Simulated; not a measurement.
# Zn4HgP2, HSE06: a self-consistent calculation at fixed positions

Program: an electronic-structure code (development build), plane waves with its own PAW datasets. The cell is a known structure type with other elements put in, at an estimated volume. It was generated, and needn't be a real material.

## Input

Lengths are in Å, energies in eV and positions fractional. Keys for the starting density, mixing and convergence are left out.

```yaml
crystal:
  lattice:
    - [4.708669, 0.0, 0.0]
    - [-2.354335, 4.077832, 0.0]
    - [0.0, -2.718551, 7.975336]
  atoms:
    - { symbol: Zn, position: [0.2075, 0.415, 0.6225] }
    - { symbol: Zn, position: [0.7925, 0.585, 0.3775] }
    - { symbol: Hg, position: [0.0, 0.0, 0.0] }
    - { symbol: P, position: [0.0933, 0.1866, 0.2799] }
    - { symbol: P, position: [0.9067, 0.8134, 0.7201] }
    - { symbol: Zn, position: [0.4019, 0.8038, 0.2057] }
    - { symbol: Zn, position: [0.5981, 0.1962, 0.7943] }
kpoints:
  mp_grid: { grid: [3, 3, 1], shift: [0, 0, 0] }
magnetization:
  spin_polarized: false
scf:
  occupations: { method: fermi_dirac }
hamiltonian:
  pseudopotentials: { kind: paw }
  xc: hse06
basis:
  ecutwfc: 420
```

## Result

The hybrid ran on the mesh above. Its free energy and density were then corrected to a 5×5×3 mesh, by adding the change that a PBE run showed between the two meshes.

- Free energy: -28601.7845 eV per cell, -4085.9692 eV per atom (its zero depends on the PAW datasets)
- Valence electrons: 78
- k-points at the start of the run: 4
- Spin: not polarised

Electrons near each atom are the smooth valence density's integral over a sphere (radii in Å: Zn 1.40, Hg 1.40, P 1.39). The spheres may overlap, only waves up to 11 Å⁻¹ are summed, and the values aren't ionic charges.

| Atom | Electrons |
|---|---|
| Zn 1 | 10.95 |
| Zn 2 | 10.95 |
| Hg 3 | 18.92 |
| P 4 | 4.58 |
| P 5 | 4.58 |
| Zn 6 | 10.97 |
| Zn 7 | 10.97 |

Long-wave Fourier components of the smooth valence density, as its integral over the cell times exp(-iG·r), in electrons:

| h k l | d, Å | Re | Im |
|---|---|---|---|
| 0 0 1 | 7.975 | 6.93 | 0.00 |
| 0 1 -1 | 4.020 | 9.19 | 0.00 |
| 1 0 0 | 4.020 | 9.17 | 0.00 |
| 1 -1 0 | 4.020 | 9.17 | 0.00 |
| 0 0 2 | 3.988 | -5.84 | 0.00 |
| 0 1 0 | 3.860 | 6.85 | 0.00 |
| 1 -1 1 | 3.860 | 6.83 | 0.00 |
| 1 0 -1 | 3.860 | 6.83 | 0.00 |
| 0 1 -2 | 3.369 | 5.23 | 0.00 |
| 1 0 1 | 3.369 | 5.23 | 0.00 |
| 1 -1 -1 | 3.369 | 5.23 | 0.00 |
| 0 1 1 | 3.104 | 42.9 | 0.00 |
| 1 0 -2 | 3.104 | 42.9 | 0.00 |
| 1 -1 2 | 3.104 | 42.9 | 0.00 |

This state isn't known to be the ground state.
